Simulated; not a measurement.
# Pb2Ir3S2, r2SCAN with spin-orbit coupling: a self-consistent calculation at fixed positions

Program: an electronic-structure code (development build), plane waves with its own PAW datasets. The cell is a known structure type with other elements put in, then strained and with its atoms displaced. It was generated, and needn't be a real material.

## Input

Lengths are in Å, energies in eV and positions fractional. Keys for the starting density, mixing and convergence are left out.

```yaml
crystal:
  lattice:
    - [2.899447, -1.676902, -4.712027]
    - [-0.008683, 3.203878, -4.664334]
    - [2.881387, 1.656449, 4.708199]
  atoms:
    - { symbol: Pb, position: [0.029664, 0.98708, 0.990385] }
    - { symbol: Pb, position: [0.521936, 0.48814, 0.476995] }
    - { symbol: Ir, position: [0.485998, 0.027921, 0.518792], spin: 1, spin_axis: [0.49997, 0.28742, 0.81696] }
    - { symbol: Ir, position: [0.997021, 0.482384, 0.503845], spin: 1, spin_axis: [0.49997, 0.28742, 0.81696] }
    - { symbol: Ir, position: [0.015736, 0.013373, 0.487812], spin: 1, spin_axis: [0.49997, 0.28742, 0.81696] }
    - { symbol: S, position: [0.312322, 0.253205, 0.838164] }
    - { symbol: S, position: [0.730403, 0.739688, 0.184071] }
kpoints:
  mp_grid: { grid: [4, 4, 4], shift: [0.5, 0.0, 0.5] }
magnetization:
  noncollinear: true
  spin_orbit: true
scf:
  occupations: { method: fermi_dirac }
hamiltonian:
  pseudopotentials: { kind: paw_fr }
  xc: r2scan
basis:
  ecutwfc: 500
```

## Result

- Free energy: -61357.1682 eV per cell, -8765.3097 eV per atom (its zero depends on the PAW datasets)
- Energy extrapolated to zero smearing: -61357.1217 eV per cell
- Valence electrons: 91
- k-points at the start of the run: 64
- Spin: spinor wavefunctions, with every site's spin moment under 0.01 μB

Electrons near each atom are the smooth valence density's integral over a sphere (radii in Å: Pb 1.40, Ir 1.40, S 1.32). The spheres may overlap, only waves up to 11 Å⁻¹ are summed, and the values aren't ionic charges.

| Atom | Electrons |
|---|---|
| Pb 1 | 12.11 |
| Pb 2 | 12.16 |
| Ir 3 | 16.51 |
| Ir 4 | 16.29 |
| Ir 5 | 16.40 |
| S 6 | 6.13 |
| S 7 | 5.68 |

Long-wave Fourier components of the smooth valence density, as its integral over the cell times exp(-iG·r), in electrons:

| h k l | d, Å | Re | Im |
|---|---|---|---|
| 1 0 0 | 4.716 | 11.3 | -2.46 |
| 1 1 -1 | 4.694 | 12.3 | 6.45 |
| 0 0 1 | 4.687 | -36.3 | -0.29 |
| 0 1 0 | 4.576 | 12.8 | -4.86 |
| 0 1 -1 | 4.049 | -0.02 | 3.37 |
| 1 0 -1 | 4.040 | -1.32 | -0.27 |
| 1 1 0 | 4.037 | -0.57 | -3.65 |
| 2 1 -1 | 2.891 | 9.04 | -1.83 |
| 1 0 1 | 2.890 | 8.19 | -1.57 |
| 1 1 -2 | 2.881 | 7.59 | -10.4 |
| 1 -1 0 | 2.839 | 9.03 | -5.83 |
| 1 2 -1 | 2.828 | 9.84 | -2.26 |
| 0 1 1 | 2.822 | 8.73 | 5.98 |
| 2 1 0 | 2.463 | 9.52 | -4.36 |

This state isn't known to be the ground state.
